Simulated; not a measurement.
# Ni2H, PBEsol: a self-consistent calculation at fixed positions

Program: an electronic-structure code (development build), plane waves with its own PAW datasets. The cell is a known structure type with other elements put in, at an estimated volume, with no exact symmetry. It was generated, and needn't be a real material.

## Input

Lengths are in Å, energies in eV and positions fractional. Keys for the starting density, mixing and convergence are left out.

```yaml
crystal:
  lattice:
    - [2.582864, -0.019343, 0.000506]
    - [-1.308183, 2.258095, -0.001207]
    - [0.000824, -0.001796, 4.210433]
  atoms:
    - { symbol: Ni, position: [0.34071, 0.675371, 0.267893], spin: 1.95, spin_axis: [0.0, 0.0, 1.0] }
    - { symbol: Ni, position: [0.655051, 0.324525, 0.790842], spin: 1.95, spin_axis: [0.86603, 0.0, -0.5] }
    - { symbol: H, position: [0.981848, 0.973978, 0.023967] }
kpoints:
  mp_grid: { grid: [8, 8, 4], shift: [0.5, 0.0, 0.5] }
magnetization:
  noncollinear: true
  spin_orbit: false
scf:
  occupations: { method: gaussian, width: 0.097 }
hamiltonian:
  pseudopotentials: { kind: paw }
  xc: pbesol
basis:
  ecutwfc: 420
```

## Result

The moments were held by a constraint that the input above leaves out: spin_locking {"lock_directions": true}.

- Free energy: -11625.5851 eV per cell, -3875.1950 eV per atom (its zero depends on the PAW datasets)
- Energy extrapolated to zero smearing: -11625.5755 eV per cell
- Valence electrons: 37
- k-points at the start of the run: 128
- Spin: spinor wavefunctions
- Total spin moment of the cell: about (0.0, 0.0, 0.0) μB

Electrons near each atom are the smooth valence density's integral over a sphere (radii in Å: Ni 1.38, H 0.66). The spheres may overlap, only waves up to 11 Å⁻¹ are summed, and the values aren't ionic charges. The spin moments are the program's own, under a smooth weight round each atom that overlaps its neighbours', so an atom can show some of a neighbour's spin and they needn't add up to the total.

| Atom | Electrons | Spin moment (x, y, z), μB |
|---|---|---|
| Ni 1 | 17.97 | 0.00, 0.00, 0.02 |
| Ni 2 | 17.99 | 0.02, 0.00, -0.01 |
| H 3 | 0.73 | 0.01, 0.00, 0.00 |

Long-wave Fourier components of the smooth valence density, as its integral over the cell times exp(-iG·r), in electrons:

| h k l | d, Å | Re | Im |
|---|---|---|---|
| 0 0 1 | 4.210 | 2.93 | -0.52 |
| 1 -1 0 | 2.254 | -10.9 | -0.17 |
| 0 1 0 | 2.248 | -9.88 | 0.08 |
| 1 0 0 | 2.225 | -12.1 | -0.11 |
| 0 0 2 | 2.105 | -19.7 | 7.65 |
| 1 -1 1 | 1.988 | 17.4 | -3.02 |
| 1 -1 -1 | 1.987 | -18.0 | -3.65 |
| 0 1 -1 | 1.984 | -18.5 | -3.40 |
| 0 1 1 | 1.982 | 17.8 | -3.25 |
| 1 0 -1 | 1.967 | 16.4 | 3.31 |
| 1 0 1 | 1.967 | -17.4 | 3.06 |
| 1 -1 2 | 1.539 | 9.56 | -3.55 |
| 1 -1 -2 | 1.538 | 5.69 | 2.25 |
| 0 1 -2 | 1.537 | 4.99 | 1.96 |
